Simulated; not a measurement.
# F8Ag2Na2, a composed functional: a self-consistent calculation at fixed positions

Program: an electronic-structure code (development build), plane waves with its own PAW datasets. The cell is strained, with displaced atoms. It was generated, and needn't be a real material.

## Input

Lengths are in Å, energies in eV and positions fractional. Keys for the starting density, mixing and convergence are left out.

```yaml
crystal:
  lattice:
    - [0.094219, 5.530965, -0.140273]
    - [5.488288, 0.094219, -0.087962]
    - [2.875087, 2.946281, -5.130644]
  atoms:
    - { symbol: F, position: [0.79252, 0.294889, 0.748106] }
    - { symbol: F, position: [0.30567, 0.458074, 0.746855] }
    - { symbol: F, position: [0.453282, 0.952245, 0.754166] }
    - { symbol: F, position: [0.961092, 0.790469, 0.748329] }
    - { symbol: F, position: [0.700861, 0.544018, 0.255689] }
    - { symbol: F, position: [0.195281, 0.702003, 0.256544] }
    - { symbol: F, position: [0.031508, 0.202652, 0.258303] }
    - { symbol: F, position: [0.545481, 0.03706, 0.257932] }
    - { symbol: Ag, position: [0.509562, 0.997651, 0.000104] }
    - { symbol: Ag, position: [0.00427, 0.483158, 0.006214] }
    - { symbol: Na, position: [0.255764, 0.257253, 0.491531] }
    - { symbol: Na, position: [0.76007, 0.754559, 0.490033] }
kpoints:
  mp_grid: { grid: [4, 4, 4], shift: [0.0, 0.5, 0.0] }
magnetization:
  spin_polarized: false
scf:
  occupations: { method: fermi_dirac, width: 0.0168 }
  lower_state_search: "off"
hamiltonian:
  pseudopotentials: { kind: paw }
  xc:
    exchange: { pbe: { weight: 1.0, kappa: 1.181, mu: 0.2436 } }
    correlation: pbe
basis:
  ecutwfc: 420
```

## Result

- Free energy: -24706.4562 eV per cell, -2058.8714 eV per atom (its zero depends on the PAW datasets)
- Energy extrapolated to zero smearing: -24706.4562 eV per cell
- Valence electrons: 112
- k-points at the start of the run: 32
- Spin: not polarised

Electrons near each atom are the smooth valence density's integral over a sphere (radii in Å: F 0.96, Ag 1.40, Na 1.40). The spheres may overlap, only waves up to 11 Å⁻¹ are summed, and the values aren't ionic charges.

| Atom | Electrons |
|---|---|
| F 1 | 6.81 |
| F 2 | 6.78 |
| F 3 | 6.71 |
| F 4 | 6.73 |
| F 5 | 6.75 |
| F 6 | 6.76 |
| F 7 | 6.83 |
| F 8 | 6.72 |
| Ag 9 | 19.13 |
| Ag 10 | 19.46 |
| Na 11 | 8.32 |
| Na 12 | 8.36 |

Long-wave Fourier components of the smooth valence density, as the integral over the cell of the density times exp(-iG·r), in electrons:

| h k l | d, Å | Re | Im |
|---|---|---|---|
| 0 0 1 | 5.010 | 14.9 | -1.50 |
| 1 0 1 | 4.945 | 0.40 | -0.85 |
| 0 1 1 | 4.875 | 0.40 | -0.91 |
| 0 1 0 | 4.748 | -0.22 | -0.82 |
| 1 0 0 | 4.736 | 0.14 | 0.99 |
| 1 1 1 | 3.957 | -25.6 | 0.00 |
| 1 -1 0 | 3.829 | -25.5 | 2.66 |
| 1 1 2 | 3.199 | -39.7 | -0.36 |
| 1 -1 1 | 3.062 | -37.6 | 2.51 |
| 1 -1 -1 | 3.022 | -38.8 | 2.76 |
| 1 1 0 | 3.019 | -37.2 | 0.86 |
| 1 0 2 | 2.925 | 0.12 | -1.21 |
| 0 1 2 | 2.893 | -0.09 | -0.01 |
| 0 1 -1 | 2.813 | 0.33 | -1.17 |

This state isn't known to be the ground state.
